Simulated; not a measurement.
# Sr3As3Na3, PBE: a self-consistent calculation at fixed positions

Program: an electronic-structure code (development build), plane waves with its own PAW datasets. The cell is strained, with displaced atoms. It was generated, and needn't be a real material.

## Input

Lengths are in Å, energies in eV and positions fractional. Keys for the starting density, mixing and convergence are left out.

```yaml
crystal:
  lattice:
    - [3.749513, 6.99428, -0.033232]
    - [-3.900739, 7.081591, 0.030724]
    - [-0.037455, -0.000848, 4.650407]
  atoms:
    - { symbol: Sr, position: [0.588493, 0.418809, 0.436993] }
    - { symbol: Sr, position: [0.36618, 0.057838, 0.473729] }
    - { symbol: Sr, position: [0.005254, 0.604251, 0.491963] }
    - { symbol: As, position: [0.983452, 0.008676, 0.46958] }
    - { symbol: As, position: [0.325389, 0.367332, 0.043825] }
    - { symbol: As, position: [0.672034, 0.664024, 0.012515] }
    - { symbol: Na, position: [0.2558, 0.744772, 0.053637] }
    - { symbol: Na, position: [0.727899, 0.005986, 0.956201] }
    - { symbol: Na, position: [0.985278, 0.226216, 0.976981] }
kpoints:
  mp_grid: { grid: [3, 3, 4], shift: [0.5, 0.0, 0.5] }
magnetization:
  spin_polarized: false
scf:
  occupations: { method: fermi_dirac }
  lower_state_search: "off"
hamiltonian:
  pseudopotentials: { kind: paw }
  xc: pbe
basis:
  ecutwfc: 420
```

## Result

- Free energy: -29667.3320 eV per cell, -3296.3702 eV per atom (its zero depends on the PAW datasets)
- Energy extrapolated to zero smearing: -29667.3319 eV per cell
- Valence electrons: 102
- k-points at the start of the run: 18
- Spin: not polarised

Electrons near each atom are the smooth valence density's integral over a sphere (radii in Å: Sr 1.40, As 1.40, Na 1.40). The spheres may overlap, only waves up to 11 Å⁻¹ are summed, and the values aren't ionic charges.

| Atom | Electrons |
|---|---|
| Sr 1 | 8.07 |
| Sr 2 | 8.01 |
| Sr 3 | 8.04 |
| As 4 | 14.05 |
| As 5 | 14.11 |
| As 6 | 13.98 |
| Na 7 | 8.39 |
| Na 8 | 8.34 |
| Na 9 | 8.35 |

Long-wave Fourier components of the smooth valence density, as the integral over the cell of the density times exp(-iG·r), in electrons:

| h k l | d, Å | Re | Im |
|---|---|---|---|
| 1 1 0 | 7.037 | 5.83 | 3.03 |
| 0 1 0 | 6.783 | 0.55 | -1.22 |
| 1 0 0 | 6.658 | 3.48 | 0.04 |
| 0 0 1 | 4.650 | 14.9 | -10.4 |
| 1 2 0 | 4.039 | 17.6 | -2.08 |
| 2 1 0 | 3.960 | 22.5 | -2.82 |
| 1 1 -1 | 3.881 | -10.4 | 3.29 |
| 1 1 1 | 3.878 | -8.39 | -5.03 |
| 0 1 1 | 3.861 | -12.8 | 6.85 |
| 1 0 -1 | 3.839 | -7.76 | -1.40 |
| 1 -1 0 | 3.824 | 22.4 | 5.09 |
| 0 1 -1 | 3.810 | -13.7 | -1.05 |
| 1 0 1 | 3.786 | -19.2 | 4.22 |
| 2 2 0 | 3.518 | 1.01 | -2.64 |

This state isn't known to be the ground state.
